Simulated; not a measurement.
# USe2, a composed functional: a self-consistent calculation at fixed positions

Program: an electronic-structure code (development build), plane waves with its own PAW datasets. The cell is a known structure type with other elements put in, at an estimated volume. It was generated, and needn't be a real material.

## Input

Lengths are in Å, energies in eV and positions fractional. Keys for the starting density, mixing and convergence are left out.

```yaml
crystal:
  lattice:
    - [1.836703, 3.181258, 0.0]
    - [-1.836703, 3.181258, 0.0]
    - [0.0, -2.120838, 6.745645]
  atoms:
    - { symbol: U, position: [0.0, 0.0, 0.0] }
    - { symbol: Se, position: [0.25, 0.25, 0.75] }
    - { symbol: Se, position: [0.75, 0.75, 0.25] }
kpoints:
  mp_grid: { grid: [6, 6, 3], shift: [0.5, 0.5, 0.0] }
magnetization:
  spin_polarized: false
scf:
  occupations: { method: fermi_dirac }
  lower_state_search: "off"
hamiltonian:
  pseudopotentials: { kind: paw }
  xc: { exchange: pbe, correlation: lyp }
basis:
  ecutwfc: 420
```

## Result

- Free energy: -25010.7421 eV per cell, -8336.9140 eV per atom (its zero depends on the PAW datasets)
- Energy extrapolated to zero smearing: -25010.6186 eV per cell
- Valence electrons: 46
- k-points at the start of the run: 33
- Spin: not polarised

Electrons near each atom are the smooth valence density's integral over a sphere (radii in Å: U 1.40, Se 1.40). The spheres may overlap, only waves up to 11 Å⁻¹ are summed, and the values aren't ionic charges.

| Atom | Electrons |
|---|---|
| U 1 | 11.08 |
| Se 2 | 15.26 |
| Se 3 | 15.26 |

Long-wave Fourier components of the smooth valence density, as the integral over the cell of the density times exp(-iG·r), in electrons:

| h k l | d, Å | Re | Im |
|---|---|---|---|
| 0 0 1 | 6.746 | 11.3 | 0.00 |
| 0 0 2 | 3.373 | -16.9 | 0.00 |
| 0 1 0 | 3.143 | 5.80 | 0.00 |
| 1 1 -1 | 3.143 | 5.80 | 0.00 |
| 1 0 0 | 3.143 | 5.80 | 0.00 |
| 0 1 -1 | 3.035 | -16.5 | 0.00 |
| 1 0 -1 | 3.035 | -16.5 | 0.00 |
| 1 1 0 | 3.035 | -16.5 | 0.00 |
| 0 1 1 | 2.693 | 24.8 | 0.00 |
| 1 1 -2 | 2.693 | 24.8 | 0.00 |
| 1 0 1 | 2.693 | 24.8 | 0.00 |
| 0 1 -2 | 2.501 | 3.68 | 0.00 |
| 1 0 -2 | 2.501 | 3.68 | 0.00 |
| 1 1 1 | 2.501 | 3.68 | 0.00 |

This state isn't known to be the ground state.
